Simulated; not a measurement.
# SnEuPt, a composed functional: a self-consistent calculation at fixed positions

Program: an electronic-structure code (development build), plane waves with its own PAW datasets. The cell is a known structure type with other elements put in, at an estimated volume. It was generated, and needn't be a real material.

## Input

Lengths are in Å, energies in eV and positions fractional. Keys for the starting density, mixing and convergence are left out.

```yaml
crystal:
  lattice:
    - [0.0, 3.490677, 3.490677]
    - [3.490677, 0.0, 3.490677]
    - [3.490677, 3.490677, 0.0]
  atoms:
    - { symbol: Sn, position: [0.5, 0.5, 0.5] }
    - { symbol: Eu, position: [0.0, 0.0, 0.0], spin: 7.0 }
    - { symbol: Pt, position: [0.25, 0.25, 0.25] }
kpoints:
  mp_grid: { grid: [3, 3, 3], shift: [0, 0, 0] }
magnetization:
  spin_polarized: true
scf:
  occupations: { method: fermi_dirac }
  lower_state_search: full
hamiltonian:
  pseudopotentials: { kind: paw }
  xc: { exchange: pbe, correlation: pbe, exx: { coeff: 0.372 } }
basis:
  ecutwfc: 420
```

## Result

The hybrid ran on the mesh above. Its free energy and density were then corrected to a 5×5×5 mesh, by adding the change that a PBE run showed between the two meshes.

- Free energy: -27321.0918 eV per cell, -9107.0306 eV per atom (its zero depends on the PAW datasets)
- Valence electrons: 49
- Spin: collinear
- Total spin moment of the cell: about 8.1 μB

Electrons near each atom are the smooth valence density's integral over a sphere (radii in Å: Sn 1.40, Eu 1.40, Pt 1.40). The spheres may overlap, only waves up to 11 Å⁻¹ are summed, and the values aren't ionic charges. The spin moments are the program's own, from other spheres that don't overlap.

| Atom | Electrons | Spin moment, μB |
|---|---|---|
| Sn 1 | 12.09 | 0.29 |
| Eu 2 | 14.90 | 7.01 |
| Pt 3 | 16.99 | 0.09 |

Long-wave Fourier components of the smooth valence density, as the integral over the cell of the density times exp(-iG·r), in electrons:

| h k l | d, Å | Re | Im |
|---|---|---|---|
| 0 0 1 | 4.031 | 2.05 | -13.6 |
| 0 1 0 | 4.031 | 2.05 | -13.6 |
| 1 0 0 | 4.031 | 2.07 | -13.6 |
| 1 1 1 | 4.031 | 2.07 | 13.6 |
| 0 1 1 | 3.491 | 7.74 | -0.01 |
| 1 0 1 | 3.491 | 7.74 | 0.00 |
| 1 1 0 | 3.491 | 7.74 | 0.00 |
| 0 1 -1 | 2.468 | 23.6 | 0.00 |
| 1 0 -1 | 2.468 | 23.6 | -0.01 |
| 1 1 2 | 2.468 | 23.6 | 0.01 |
| 1 2 1 | 2.468 | 23.6 | 0.01 |
| 1 -1 0 | 2.468 | 23.6 | -0.01 |
| 2 1 1 | 2.468 | 23.5 | 0.00 |
| 0 1 2 | 2.105 | 1.00 | 6.91 |

This state isn't known to be the ground state. The atoms' spin moments are those before the correction to the finer mesh.
